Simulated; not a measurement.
# O4Cs2F2S2, a composed functional: a self-consistent calculation at fixed positions

Program: an electronic-structure code (development build), plane waves with its own PAW datasets. The cell is a known structure type with other elements put in, at an estimated volume. It was generated, and needn't be a real material.

## Input

Lengths are in Å, energies in eV and positions fractional. Keys for the starting density, mixing and convergence are left out.

```yaml
crystal:
  lattice:
    - [7.276091, 0.0, 0.0]
    - [0.0, 5.918486, 0.0]
    - [-1.482506, 0.0, 4.636924]
  atoms:
    - { symbol: O, position: [0.6891, 0.0363, 0.3323] }
    - { symbol: O, position: [0.3109, 0.5363, 0.6677] }
    - { symbol: O, position: [0.3109, 0.9637, 0.6677] }
    - { symbol: O, position: [0.6891, 0.4637, 0.3323] }
    - { symbol: Cs, position: [0.2894, 0.25, 0.1517] }
    - { symbol: Cs, position: [0.7106, 0.75, 0.8483] }
    - { symbol: F, position: [0.8814, 0.25, 0.7818] }
    - { symbol: F, position: [0.1186, 0.75, 0.2182] }
    - { symbol: S, position: [0.8278, 0.25, 0.4245] }
    - { symbol: S, position: [0.1722, 0.75, 0.5755] }
kpoints:
  mp_grid: { grid: [3, 3, 4], shift: [0.5, 0.5, 0.0] }
magnetization:
  spin_polarized: false
scf:
  occupations: { method: fermi_dirac }
  lower_state_search: "off"
hamiltonian:
  pseudopotentials: { kind: paw }
  xc: { exchange: r2scan, correlation: pbe }
basis:
  ecutwfc: 500
```

## Result

- Free energy: -17077.4754 eV per cell, -1707.7475 eV per atom (its zero depends on the PAW datasets)
- Energy extrapolated to zero smearing: -17077.4754 eV per cell
- Valence electrons: 68
- k-points at the start of the run: 14
- Spin: not polarised

Electrons near each atom are the smooth valence density's integral over a sphere (radii in Å: O 0.95, Cs 1.40, F 0.96, S 1.32). The spheres may overlap, only waves up to 11 Å⁻¹ are summed, and the values aren't ionic charges.

| Atom | Electrons |
|---|---|
| O 1 | 5.78 |
| O 2 | 5.78 |
| O 3 | 5.78 |
| O 4 | 5.78 |
| Cs 5 | 6.73 |
| Cs 6 | 6.73 |
| F 7 | 6.80 |
| F 8 | 6.80 |
| S 9 | 7.08 |
| S 10 | 7.08 |

Long-wave Fourier components of the smooth valence density, as the integral over the cell of the density times exp(-iG·r), in electrons:

| h k l | d, Å | Re | Im |
|---|---|---|---|
| 1 0 0 | 6.931 | 2.31 | 0.00 |
| 0 0 1 | 4.637 | -8.81 | 0.00 |
| 1 0 -1 | 4.547 | -2.65 | 0.00 |
| 1 1 0 | 4.501 | 9.17 | 0.00 |
| 1 -1 0 | 4.501 | -9.17 | 0.00 |
| 0 1 1 | 3.650 | -2.14 | 0.00 |
| 0 1 -1 | 3.650 | 2.14 | 0.00 |
| 1 1 -1 | 3.606 | -19.9 | 0.00 |
| 1 -1 -1 | 3.606 | 19.9 | 0.00 |
| 2 0 0 | 3.465 | -23.0 | 0.00 |
| 1 0 1 | 3.404 | 6.08 | 0.00 |
| 2 0 -1 | 3.299 | 23.4 | 0.00 |
| 2 1 0 | 2.990 | 14.5 | 0.00 |
| 2 -1 0 | 2.990 | -14.5 | 0.00 |

This state isn't known to be the ground state.
